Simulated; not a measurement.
# F12B4, a composed functional: a self-consistent calculation at fixed positions

Program: an electronic-structure code (development build), plane waves with its own PAW datasets. The cell is a known structure type with other elements put in, then strained and with its atoms displaced. It was generated, and needn't be a real material.

## Input

Lengths are in Å, energies in eV and positions fractional. Keys for the starting density, mixing and convergence are left out.

```yaml
crystal:
  lattice:
    - [5.773924, 0.039505, 0.015447]
    - [0.041789, 6.201936, 0.005178]
    - [0.010206, 0.003234, 3.787597]
  atoms:
    - { symbol: F, position: [0.04343, 0.204973, 0.905346] }
    - { symbol: F, position: [0.467257, 0.756557, 0.399965] }
    - { symbol: F, position: [0.488581, 0.281046, 0.487487] }
    - { symbol: F, position: [0.951347, 0.733983, 0.989337] }
    - { symbol: B, position: [0.38139, 0.271809, 0.005588] }
    - { symbol: B, position: [0.076669, 0.714084, 0.53991] }
    - { symbol: B, position: [0.898014, 0.230717, 0.498893] }
    - { symbol: B, position: [0.605529, 0.741721, 0.949432] }
    - { symbol: F, position: [0.198084, 0.081282, 0.41943] }
    - { symbol: F, position: [0.351986, 0.925995, 0.883601] }
    - { symbol: F, position: [0.707617, 0.451424, 0.087391] }
    - { symbol: F, position: [0.851791, 0.575669, 0.578984] }
    - { symbol: F, position: [0.858279, 0.948385, 0.601571] }
    - { symbol: F, position: [0.662663, 0.051014, 0.130133] }
    - { symbol: F, position: [0.304261, 0.559627, 0.888869] }
    - { symbol: F, position: [0.131154, 0.437831, 0.396603] }
kpoints:
  mp_grid: { grid: [3, 3, 5], shift: [0.0, 0.0, 0.5] }
magnetization:
  spin_polarized: false
scf:
  occupations: { method: fermi_dirac }
  lower_state_search: "off"
hamiltonian:
  pseudopotentials: { kind: paw }
  xc:
    exchange: { pbe: { weight: 1.0, kappa: 0.484, mu: 0.1125 } }
    correlation: pbe
basis:
  ecutwfc: 420
```

## Result

- Free energy: -10143.1954 eV per cell, -633.9497 eV per atom (its zero depends on the PAW datasets)
- Energy extrapolated to zero smearing: -10143.1785 eV per cell
- Valence electrons: 96
- k-points at the start of the run: 23
- Spin: not polarised

Electrons near each atom are the smooth valence density's integral over a sphere (radii in Å: F 0.96, B 1.15). The spheres may overlap, only waves up to 11 Å⁻¹ are summed, and the values aren't ionic charges.

| Atom | Electrons |
|---|---|
| F 1 | 6.60 |
| F 2 | 6.57 |
| F 3 | 6.56 |
| F 4 | 6.63 |
| B 5 | 1.79 |
| B 6 | 2.38 |
| B 7 | 2.01 |
| B 8 | 1.92 |
| F 9 | 6.58 |
| F 10 | 6.57 |
| F 11 | 6.58 |
| F 12 | 6.74 |
| F 13 | 6.63 |
| F 14 | 6.56 |
| F 15 | 6.60 |
| F 16 | 6.65 |

Long-wave Fourier components of the smooth valence density, as its integral over the cell times exp(-iG·r), in electrons:

| h k l | d, Å | Re | Im |
|---|---|---|---|
| 0 1 0 | 6.202 | -0.61 | 1.05 |
| 1 0 0 | 5.774 | 3.23 | -1.64 |
| 1 1 0 | 4.255 | -6.13 | -1.15 |
| 1 -1 0 | 4.197 | 1.01 | -0.31 |
| 0 0 1 | 3.788 | -1.73 | 0.59 |
| 0 1 1 | 3.235 | -4.78 | 4.40 |
| 0 1 -1 | 3.230 | 5.39 | 2.12 |
| 1 0 1 | 3.175 | 1.92 | 9.50 |
| 1 0 -1 | 3.159 | -3.68 | -4.47 |
| 0 2 0 | 3.101 | 6.56 | -3.48 |
| 2 0 0 | 2.887 | 0.34 | 6.01 |
| 1 1 1 | 2.836 | 5.24 | 1.47 |
| 1 1 -1 | 2.822 | 6.63 | -3.32 |
| 1 -1 1 | 2.816 | -5.95 | 4.47 |

This state isn't known to be the ground state.
